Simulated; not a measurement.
# P4U2, PBE: a self-consistent calculation at fixed positions

Program: an electronic-structure code (development build), plane waves with its own PAW datasets. The cell matches entry 9008338 of the Crystallography Open Database, at 1.032 times its volume per atom.

## Input

Lengths are in Å, energies in eV and positions fractional. Keys for the starting density, mixing and convergence are left out.

```yaml
crystal:
  lattice:
    - [3.84986485, 0.0, 0.0]
    - [0.0, 3.84986485, 0.0]
    - [0.0, 0.0, 7.84523639]
  atoms:
    - { symbol: P, position: [0.0, 0.0, 0.0] }
    - { symbol: P, position: [0.5, 0.5, 0.0] }
    - { symbol: P, position: [0.5, 0.0, 0.635] }
    - { symbol: P, position: [0.0, 0.5, 0.365] }
    - { symbol: U, position: [0.5, 0.0, 0.28] }
    - { symbol: U, position: [0.0, 0.5, 0.72] }
kpoints:
  mp_grid: { grid: [5, 5, 3], shift: [0.5, 0.5, 0.0] }
magnetization:
  spin_polarized: true
scf:
  occupations: { method: fermi_dirac, width: 0.0165 }
hamiltonian:
  pseudopotentials: { kind: paw }
  xc: pbe
basis:
  ecutwfc: 420
```

## Result

- Free energy: -31208.6460 eV per cell, -5201.4410 eV per atom (its zero depends on the PAW datasets)
- Energy extrapolated to zero smearing: -31208.6427 eV per cell
- Valence electrons: 48
- k-points at the start of the run: 38 (the crystal's symmetry wasn't imposed)
- Spin: collinear
- Total spin moment of the cell: about 2.5 μB

Electrons near each atom are the smooth valence density's integral over a sphere (radii in Å: P 1.39, U 1.40). The spheres may overlap, only waves up to 11 Å⁻¹ are summed, and the values aren't ionic charges. The spin moments are the program's own, from other spheres that don't overlap.

| Atom | Electrons | Spin moment, μB |
|---|---|---|
| P 1 | 4.48 | -0.03 |
| P 2 | 4.48 | -0.03 |
| P 3 | 4.69 | -0.07 |
| P 4 | 4.69 | -0.07 |
| U 5 | 10.93 | 1.16 |
| U 6 | 10.93 | 1.16 |

Long-wave Fourier components of the smooth valence density, as the integral over the cell of the density times exp(-iG·r), in electrons:

| h k l | d, Å | Re | Im |
|---|---|---|---|
| 0 0 1 | 7.845 | -1.63 | 0.00 |
| 0 0 2 | 3.923 | -9.83 | 0.00 |
| 0 1 1 | 3.456 | 0.00 | -9.62 |
| 0 1 -1 | 3.456 | 0.00 | 9.62 |
| 1 0 1 | 3.456 | 0.00 | 9.62 |
| 1 0 -1 | 3.456 | 0.00 | -9.62 |
| 0 1 2 | 2.748 | 0.00 | 0.44 |
| 0 1 -2 | 2.748 | 0.00 | -0.44 |
| 1 0 2 | 2.748 | 0.00 | -0.44 |
| 1 0 -2 | 2.748 | 0.00 | 0.44 |
| 1 1 0 | 2.722 | -9.03 | 0.00 |
| 1 -1 0 | 2.722 | -9.03 | 0.00 |
| 0 0 3 | 2.615 | 8.81 | 0.00 |
| 1 1 1 | 2.572 | 5.39 | 0.00 |

This state isn't known to be the ground state. An open f shell has many self-consistent states, and a run often ends in a higher one.
